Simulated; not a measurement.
# Tl2CdGeCa4, PBE with spin-orbit coupling: a self-consistent calculation at fixed positions

Program: an electronic-structure code (development build), plane waves with its own PAW datasets. The cell is a known structure type with other elements put in, at an estimated volume. It was generated, and needn't be a real material.

## Input

Lengths are in Å, energies in eV and positions fractional. Keys for the starting density, mixing and convergence are left out.

```yaml
crystal:
  lattice:
    - [-4.079676, 4.079676, 3.444546]
    - [4.079676, -4.079676, 3.444546]
    - [4.079676, 4.079676, -3.444546]
  atoms:
    - { symbol: Tl, position: [0.5, 0.0, 0.5] }
    - { symbol: Tl, position: [0.0, 0.5, 0.5] }
    - { symbol: Cd, position: [0.5, 0.5, 0.0] }
    - { symbol: Ge, position: [0.0, 0.0, 0.0] }
    - { symbol: Ca, position: [0.94972, 0.94972, 0.34988] }
    - { symbol: Ca, position: [0.05028, 0.40016, 0.0] }
    - { symbol: Ca, position: [0.59984, 0.59984, 0.65012] }
    - { symbol: Ca, position: [0.40016, 0.05028, 0.0] }
kpoints:
  mp_grid: { grid: [4, 4, 3], shift: [0.5, 0.5, 0.0] }
magnetization:
  noncollinear: true
  spin_orbit: true
scf:
  occupations: { method: methfessel_paxton, width: 0.0131 }
hamiltonian:
  pseudopotentials: { kind: paw_fr }
  xc: pbe
basis:
  ecutwfc: 420
```

## Result

- Free energy: -42780.1954 eV per cell, -5347.5244 eV per atom (its zero depends on the PAW datasets)
- Energy extrapolated to zero smearing: -42780.1954 eV per cell
- Valence electrons: 100
- k-points at the start of the run: 16
- Spin: spinor wavefunctions, with every site's spin moment under 0.01 μB

Electrons near each atom are the smooth valence density's integral over a sphere (radii in Å: Tl 1.40, Cd 1.40, Ge 1.40, Ca 1.40). The spheres may overlap, only waves up to 11 Å⁻¹ are summed, and the values aren't ionic charges.

| Atom | Electrons |
|---|---|
| Tl 1 | 11.30 |
| Tl 2 | 11.30 |
| Cd 3 | 18.88 |
| Ge 4 | 13.16 |
| Ca 5 | 8.54 |
| Ca 6 | 8.54 |
| Ca 7 | 8.54 |
| Ca 8 | 8.54 |

Long-wave Fourier components of the smooth valence density, as its integral over the cell times exp(-iG·r), in electrons:

| h k l | d, Å | Re | Im |
|---|---|---|---|
| 1 -1 0 | 5.769 | 15.6 | 0.00 |
| 0 0 1 | 5.769 | 15.5 | 0.00 |
| 0 1 0 | 5.264 | -2.78 | 0.00 |
| 0 1 -1 | 5.264 | -2.78 | 0.00 |
| 1 0 0 | 5.264 | -2.78 | 0.00 |
| 1 0 -1 | 5.264 | -2.78 | 0.00 |
| 1 -1 1 | 4.080 | 29.2 | 0.00 |
| 1 -1 -1 | 4.080 | 29.2 | 0.00 |
| 1 1 -1 | 3.445 | 17.4 | 0.00 |
| 1 -2 0 | 3.225 | -4.88 | -16.8 |
| 1 -2 1 | 3.225 | -4.88 | -16.8 |
| 0 1 1 | 3.225 | -4.88 | -16.8 |
| 0 1 -2 | 3.225 | -4.89 | -16.8 |
| 1 0 1 | 3.225 | -4.88 | -16.8 |

This state isn't known to be the ground state.
